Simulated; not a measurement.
# Sr2Zn4, PBE: a self-consistent calculation at fixed positions

Program: an electronic-structure code (development build), plane waves with its own PAW datasets. The cell is strained, with displaced atoms. It was generated, and needn't be a real material.

## Input

Lengths are in Å, energies in eV and positions fractional. Keys for the starting density, mixing and convergence are left out.

```yaml
crystal:
  lattice:
    - [-2.445342, 3.841278, 3.875208]
    - [4.836874, -0.098018, 0.06482]
    - [2.285466, 3.927878, -4.059236]
  atoms:
    - { symbol: Sr, position: [0.307753, 0.041285, 0.206315] }
    - { symbol: Sr, position: [0.697701, 0.956535, 0.800767] }
    - { symbol: Zn, position: [0.269866, 0.337572, 0.596165] }
    - { symbol: Zn, position: [0.897547, 0.334547, 0.225908] }
    - { symbol: Zn, position: [0.721244, 0.659499, 0.394891] }
    - { symbol: Zn, position: [0.109499, 0.660125, 0.78152] }
kpoints:
  mp_grid: { grid: [4, 4, 3], shift: [0.0, 0.0, 0.0] }
magnetization:
  spin_polarized: false
scf:
  occupations: { method: fermi_dirac }
  lower_state_search: "off"
hamiltonian:
  pseudopotentials: { kind: paw }
  xc: pbe
basis:
  ecutwfc: 420
```

## Result

- Free energy: -20366.0133 eV per cell, -3394.3356 eV per atom (its zero depends on the PAW datasets)
- Energy extrapolated to zero smearing: -20365.9503 eV per cell
- Valence electrons: 68
- k-points at the start of the run: 26
- Spin: not polarised

Electrons near each atom are the smooth valence density's integral over a sphere (radii in Å: Sr 1.40, Zn 1.40). The spheres may overlap, only waves up to 11 Å⁻¹ are summed, and the values aren't ionic charges.

| Atom | Electrons |
|---|---|
| Sr 1 | 8.02 |
| Sr 2 | 8.02 |
| Zn 3 | 11.10 |
| Zn 4 | 11.11 |
| Zn 5 | 11.10 |
| Zn 6 | 11.09 |

Long-wave Fourier components of the smooth valence density, as its integral over the cell times exp(-iG·r), in electrons:

| h k l | d, Å | Re | Im |
|---|---|---|---|
| 0 0 1 | 5.699 | -9.12 | -0.68 |
| 1 0 0 | 5.443 | 8.43 | -0.38 |
| 0 1 0 | 4.182 | -8.50 | -0.19 |
| 1 -1 0 | 4.178 | -1.35 | 1.08 |
| 1 -1 -1 | 4.090 | -8.24 | 0.22 |
| 0 1 1 | 4.030 | 0.32 | 0.79 |
| 1 0 -1 | 3.995 | -8.24 | 0.04 |
| 1 0 1 | 3.879 | 15.9 | 0.58 |
| 0 1 -1 | 2.957 | 16.1 | 0.66 |
| 1 -1 1 | 2.931 | -21.9 | -0.55 |
| 0 0 2 | 2.849 | -17.7 | 1.31 |
| 1 -1 -2 | 2.841 | 16.1 | 0.26 |
| 1 1 0 | 2.833 | -15.3 | -0.42 |
| 2 -1 0 | 2.829 | -19.2 | 1.46 |

This state isn't known to be the ground state.
